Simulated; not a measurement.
# Sb2Mn2Na2, HSE06: a self-consistent calculation at fixed positions

Program: an electronic-structure code (development build), plane waves with its own PAW datasets. The cell is a known structure type with other elements put in, then strained and with its atoms displaced. It was generated, and needn't be a real material.

## Input

Lengths are in Å, energies in eV and positions fractional. Keys for the starting density, mixing and convergence are left out.

```yaml
crystal:
  lattice:
    - [4.278734, -0.006955, -0.004486]
    - [-2.14539, 3.729211, -0.00364]
    - [-0.010088, -0.015278, 9.664616]
  atoms:
    - { symbol: Sb, position: [0.303515, 0.637674, 0.252841] }
    - { symbol: Sb, position: [0.685939, 0.368227, 0.781879] }
    - { symbol: Mn, position: [0.306106, 0.683699, 0.754313], spin: 4.5 }
    - { symbol: Mn, position: [0.671651, 0.354224, 0.244311], spin: -4.5 }
    - { symbol: Na, position: [0.946317, 0.952052, 0.993251] }
    - { symbol: Na, position: [0.021363, 0.02602, 0.50001] }
kpoints:
  mp_grid: { grid: [3, 3, 1], shift: [0, 0, 0] }
magnetization:
  spin_polarized: true
scf:
  occupations: { method: fermi_dirac }
hamiltonian:
  pseudopotentials: { kind: paw }
  xc: hse06
basis:
  ecutwfc: 420
```

## Result

The hybrid ran on the mesh above. Its free energy and density were then corrected to a 5×5×2 mesh, by adding the change that a PBE run showed between the two meshes.

- Free energy: -23746.4900 eV per cell, -3957.7483 eV per atom (its zero depends on the PAW datasets)
- Valence electrons: 78
- k-points at the start of the run: 5
- Spin: collinear
- Total spin moment of the cell: about 0.0 μB

Electrons near each atom are the smooth valence density's integral over a sphere (radii in Å: Sb 1.40, Mn 1.40, Na 1.40). The spheres may overlap, only waves up to 11 Å⁻¹ are summed, and the values aren't ionic charges. The spin moments are the program's own, from other spheres that don't overlap.

| Atom | Electrons | Spin moment, μB |
|---|---|---|
| Sb 1 | 13.49 | 0.03 |
| Sb 2 | 13.49 | -0.03 |
| Mn 3 | 14.31 | 4.00 |
| Mn 4 | 14.33 | -4.05 |
| Na 5 | 8.26 | 0.00 |
| Na 6 | 8.20 | 0.00 |

Long-wave Fourier components of the smooth valence density, as the integral over the cell of the density times exp(-iG·r), in electrons:

| h k l | d, Å | Re | Im |
|---|---|---|---|
| 0 0 1 | 9.665 | 3.47 | 0.09 |
| 0 0 2 | 4.832 | -33.1 | 5.60 |
| 0 1 0 | 3.726 | -11.7 | 2.62 |
| 1 -1 0 | 3.716 | -8.25 | -2.51 |
| 1 0 0 | 3.705 | -2.98 | 0.52 |
| 0 1 -1 | 3.480 | 2.41 | -0.83 |
| 0 1 1 | 3.473 | -6.06 | 4.03 |
| 1 -1 -1 | 3.469 | -0.82 | 0.09 |
| 1 -1 1 | 3.468 | -1.41 | -4.20 |
| 1 0 -1 | 3.464 | -3.01 | 4.14 |
| 1 0 1 | 3.456 | 0.34 | 6.46 |
| 0 0 3 | 3.221 | -6.92 | 2.49 |
| 0 1 -2 | 2.955 | 33.3 | 0.68 |
| 0 1 2 | 2.946 | 35.3 | -2.86 |

This state isn't known to be the ground state. The atoms' spin moments are those before the correction to the finer mesh.
